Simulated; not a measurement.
# NaCl, HSE06: a self-consistent calculation at fixed positions

Program: an electronic-structure code (development build), plane waves with its own PAW datasets. The cell is a known structure type with other elements put in, then strained and with its atoms displaced. It was generated, and needn't be a real material.

## Input

Lengths are in Å, energies in eV and positions fractional. Keys for the starting density, mixing and convergence are left out.

```yaml
crystal:
  lattice:
    - [0.013129, 2.69628, 2.68646]
    - [2.688957, 0.005252, 2.694337]
    - [2.691394, 2.706594, 0.002815]
  atoms:
    - { symbol: Na, position: [0.985982, 0.970468, 0.043346] }
    - { symbol: Cl, position: [0.456297, 0.576501, 0.46802] }
kpoints:
  mp_grid: { grid: [4, 4, 4], shift: [0, 0, 0] }
magnetization:
  spin_polarized: false
scf:
  occupations: { method: fermi_dirac }
hamiltonian:
  pseudopotentials: { kind: paw }
  xc: hse06
basis:
  ecutwfc: 420
```

## Result

The hybrid ran on the mesh above. Its free energy and density were then corrected to a 6×6×6 mesh, by adding the change that a PBE run showed between the two meshes.

- Free energy: -2570.2423 eV per cell, -1285.1212 eV per atom (its zero depends on the PAW datasets)
- Valence electrons: 16
- k-points at the start of the run: 36
- Spin: not polarised

Electrons near each atom are the smooth valence density's integral over a sphere (radii in Å: Na 1.40, Cl 1.28). The spheres may overlap, only waves up to 11 Å⁻¹ are summed, and the values aren't ionic charges.

| Atom | Electrons |
|---|---|
| Na 1 | 8.45 |
| Cl 2 | 6.33 |

Long-wave Fourier components of the smooth valence density, as its integral over the cell times exp(-iG·r), in electrons:

| h k l | d, Å | Re | Im |
|---|---|---|---|
| 1 1 1 | 3.115 | 2.99 | 0.03 |
| 0 0 1 | 3.110 | 2.82 | -2.59 |
| 0 1 0 | 3.107 | 3.32 | 3.01 |
| 1 0 0 | 3.095 | 3.13 | -0.43 |
| 1 0 1 | 2.699 | 8.93 | 0.22 |
| 1 1 0 | 2.689 | 9.05 | 1.10 |
| 0 1 1 | 2.684 | 9.20 | -1.38 |
| 1 1 2 | 1.909 | 6.07 | -1.15 |
| 0 1 -1 | 1.907 | 5.49 | 1.55 |
| 1 2 1 | 1.903 | 6.04 | 0.42 |
| 2 1 1 | 1.903 | 6.19 | 0.76 |
| 1 -1 0 | 1.897 | 5.90 | 0.27 |
| 1 0 -1 | 1.896 | 5.89 | 1.88 |
| 1 0 2 | 1.629 | 3.62 | -2.25 |

This state isn't known to be the ground state.
